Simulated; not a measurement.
# TlH5, r2SCAN: a self-consistent calculation at fixed positions

Program: an electronic-structure code (development build), plane waves with its own PAW datasets. The system is an isolated atom, molecule or cluster in a periodic box.

## Input

Lengths are in Å, energies in eV and positions fractional. Keys for the starting density, mixing and convergence are left out.

```yaml
crystal:
  lattice:
    - [14.949284, 0.0, 0.0]
    - [0.0, 14.415593, 0.0]
    - [0.0, 0.0, 14.54628]
  atoms:
    - { symbol: Tl, position: [0.500426775, 0.476247863, 0.501626189] }
    - { symbol: H, position: [0.53388948, 0.414730489, 0.58899554] }
    - { symbol: H, position: [0.463770483, 0.419852406, 0.41100446] }
    - { symbol: H, position: [0.502359722, 0.585269511, 0.504741669] }
    - { symbol: H, position: [0.600075439, 0.476297651, 0.454713413] }
    - { symbol: H, position: [0.399924561, 0.476160021, 0.544770745] }
kpoints:
  mp_grid: { grid: [1, 1, 1], shift: [0.0, 0.0, 0.0] }
magnetization:
  spin_polarized: false
scf:
  occupations: { method: fermi_dirac }
  lower_state_search: "off"
hamiltonian:
  pseudopotentials: { kind: paw }
  xc: r2scan
total_charge: 1
basis:
  ecutwfc: 500
```

## Result

- Free energy: -11523.3893 eV per cell, -1920.5649 eV per atom (its zero depends on the PAW datasets)
- Energy extrapolated to zero smearing: -11523.2786 eV per cell
- Valence electrons: 17
- k-points at the start of the run: 1
- Spin: not polarised

Electrons near each atom are the smooth valence density's integral over a sphere (radii in Å: Tl 1.40, H 0.66). The spheres may overlap, only waves up to 11 Å⁻¹ are summed, and the values aren't ionic charges.

| Atom | Electrons |
|---|---|
| Tl 1 | 12.04 |
| H 2 | 0.60 |
| H 3 | 0.59 |
| H 4 | 0.65 |
| H 5 | 0.62 |
| H 6 | 0.62 |

Long-wave Fourier components of the smooth valence density, as its integral over the cell times exp(-iG·r), in electrons:

| h k l | d, Å | Re | Im |
|---|---|---|---|
| 1 0 0 | 14.949 | -16.2 | 0.03 |
| 0 0 1 | 14.546 | -16.2 | 0.15 |
| 0 1 0 | 14.416 | -16.1 | -2.49 |
| 1 0 1 | 10.425 | 15.6 | -0.18 |
| 1 0 -1 | 10.425 | 15.4 | 0.11 |
| 1 1 0 | 10.377 | 15.3 | 2.33 |
| 1 -1 0 | 10.377 | 15.3 | -2.39 |
| 0 1 1 | 10.239 | 15.4 | 2.16 |
| 0 1 -1 | 10.239 | 15.4 | 2.42 |
| 1 1 1 | 8.448 | -14.8 | -1.96 |
| 1 1 -1 | 8.448 | -14.5 | -2.32 |
| 1 -1 1 | 8.448 | -14.8 | 2.28 |
| 1 -1 -1 | 8.448 | -14.6 | 2.13 |
| 2 0 0 | 7.475 | 14.2 | -0.06 |

This state isn't known to be the ground state.
